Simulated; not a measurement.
# Ba3P3Na3, PBE: a self-consistent calculation at fixed positions

Program: an electronic-structure code (development build), plane waves with its own PAW datasets. The cell is disordered. It was generated, and needn't be a real material.

## Input

Lengths are in Å, energies in eV and positions fractional. Keys for the starting density, mixing and convergence are left out.

```yaml
crystal:
  lattice:
    - [6.871814, 0.365199, -1.054321]
    - [1.204151, 5.616351, -0.120469]
    - [-0.095139, 0.156787, 7.290101]
  atoms:
    - { symbol: Ba, position: [0.251784, 0.655829, 0.935234] }
    - { symbol: Ba, position: [0.079186, 0.219596, 0.171496] }
    - { symbol: Ba, position: [0.551419, 0.204896, 0.496232] }
    - { symbol: P, position: [0.306325, 0.113646, 0.775516] }
    - { symbol: P, position: [0.709621, 0.645383, 0.983387] }
    - { symbol: Na, position: [0.221886, 0.751691, 0.476289] }
    - { symbol: Na, position: [0.753858, 0.644342, 0.369132] }
    - { symbol: Na, position: [0.618083, 0.131821, 0.046863] }
    - { symbol: P, position: [0.96596, 0.109632, 0.724999] }
kpoints:
  mp_grid: { grid: [3, 3, 3], shift: [0.0, 0.0, 0.5] }
magnetization:
  spin_polarized: false
scf:
  occupations: { method: fermi_dirac }
  lower_state_search: "off"
hamiltonian:
  pseudopotentials: { kind: paw }
  xc: pbe
basis:
  ecutwfc: 420
```

## Result

- Free energy: -24576.2060 eV per cell, -2730.6896 eV per atom (its zero depends on the PAW datasets)
- Energy extrapolated to zero smearing: -24576.1460 eV per cell
- Valence electrons: 72
- k-points at the start of the run: 14
- Spin: not polarised

Electrons near each atom are the smooth valence density's integral over a sphere (radii in Å: Ba 1.40, P 1.39, Na 1.40). The spheres may overlap, only waves up to 11 Å⁻¹ are summed, and the values aren't ionic charges.

| Atom | Electrons |
|---|---|
| Ba 1 | 7.44 |
| Ba 2 | 7.41 |
| Ba 3 | 7.43 |
| P 4 | 4.47 |
| P 5 | 4.19 |
| Na 6 | 8.34 |
| Na 7 | 8.31 |
| Na 8 | 8.37 |
| P 9 | 4.36 |

Long-wave Fourier components of the smooth valence density, as the integral over the cell of the density times exp(-iG·r), in electrons:

| h k l | d, Å | Re | Im |
|---|---|---|---|
| 0 0 1 | 7.188 | 1.66 | -4.80 |
| 1 0 0 | 6.624 | -3.48 | -2.16 |
| 0 1 0 | 5.541 | 3.33 | -1.00 |
| 1 0 -1 | 5.340 | -8.08 | 2.07 |
| 1 1 0 | 4.941 | 2.94 | 1.98 |
| 1 0 1 | 4.508 | 7.40 | 0.16 |
| 0 1 1 | 4.480 | 2.66 | -2.44 |
| 0 1 -1 | 4.302 | 1.03 | -11.5 |
| 1 1 -1 | 4.251 | 0.65 | -5.21 |
| 1 1 1 | 3.914 | -6.06 | 7.69 |
| 1 -1 0 | 3.786 | -7.31 | -5.54 |
| 0 0 2 | 3.594 | 15.0 | 5.41 |
| 1 -1 -1 | 3.537 | 0.23 | 11.8 |
| 1 0 -2 | 3.409 | -10.7 | 1.19 |

This state isn't known to be the ground state.
